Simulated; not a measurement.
# Sr3As3Na3, PBE: a self-consistent calculation at fixed positions

Program: an electronic-structure code (development build), plane waves with its own PAW datasets. The cell is strained, with displaced atoms. It was generated, and needn't be a real material.

## Input

Lengths are in Å, energies in eV and positions fractional. Keys for the starting density, mixing and convergence are left out.

```yaml
crystal:
  lattice:
    - [3.600349, 6.656607, 0.021768]
    - [-3.75131, 6.743764, 0.025009]
    - [-0.001898, 0.015816, 4.794801]
  atoms:
    - { symbol: Sr, position: [0.585649, 0.425184, 0.481175] }
    - { symbol: Sr, position: [0.377926, 0.043868, 0.551291] }
    - { symbol: Sr, position: [0.002851, 0.572007, 0.474362] }
    - { symbol: As, position: [0.979003, 0.031245, 0.554829] }
    - { symbol: As, position: [0.344742, 0.309183, 0.024662] }
    - { symbol: As, position: [0.717281, 0.65895, 0.980738] }
    - { symbol: Na, position: [0.227598, 0.773756, 0.013423] }
    - { symbol: Na, position: [0.760538, 0.014738, 0.001466] }
    - { symbol: Na, position: [0.01105, 0.239999, 0.033627] }
kpoints:
  mp_grid: { grid: [3, 3, 4], shift: [0.0, 0.0, 0.5] }
magnetization:
  spin_polarized: false
scf:
  occupations: { method: fermi_dirac }
  lower_state_search: "off"
hamiltonian:
  pseudopotentials: { kind: paw }
  xc: pbe
basis:
  ecutwfc: 420
```

## Result

- Free energy: -29666.9227 eV per cell, -3296.3247 eV per atom (its zero depends on the PAW datasets)
- Energy extrapolated to zero smearing: -29666.9224 eV per cell
- Valence electrons: 102
- k-points at the start of the run: 18
- Spin: not polarised

Electrons near each atom are the smooth valence density's integral over a sphere (radii in Å: Sr 1.40, As 1.40, Na 1.40). The spheres may overlap, only waves up to 11 Å⁻¹ are summed, and the values aren't ionic charges.

| Atom | Electrons |
|---|---|
| Sr 1 | 8.03 |
| Sr 2 | 8.07 |
| Sr 3 | 8.07 |
| As 4 | 14.11 |
| As 5 | 14.12 |
| As 6 | 14.04 |
| Na 7 | 8.32 |
| Na 8 | 8.44 |
| Na 9 | 8.45 |

Long-wave Fourier components of the smooth valence density, as the integral over the cell of the density times exp(-iG·r), in electrons:

| h k l | d, Å | Re | Im |
|---|---|---|---|
| 1 1 0 | 6.699 | -0.81 | -0.11 |
| 0 1 0 | 6.508 | 4.25 | -7.12 |
| 1 0 0 | 6.382 | 8.32 | 1.83 |
| 0 0 1 | 4.795 | 16.1 | 1.83 |
| 1 1 1 | 3.911 | -10.8 | 4.43 |
| 1 1 -1 | 3.886 | -15.9 | 0.66 |
| 0 1 1 | 3.867 | -9.99 | 9.03 |
| 1 2 0 | 3.856 | 22.4 | 2.55 |
| 0 1 -1 | 3.853 | -5.11 | -4.65 |
| 1 0 1 | 3.838 | -10.4 | 2.28 |
| 1 0 -1 | 3.829 | -5.57 | -0.43 |
| 2 1 0 | 3.778 | 18.2 | -6.70 |
| 1 -1 0 | 3.675 | 21.6 | -2.89 |
| 2 2 0 | 3.349 | 11.6 | 0.80 |

This state isn't known to be the ground state.
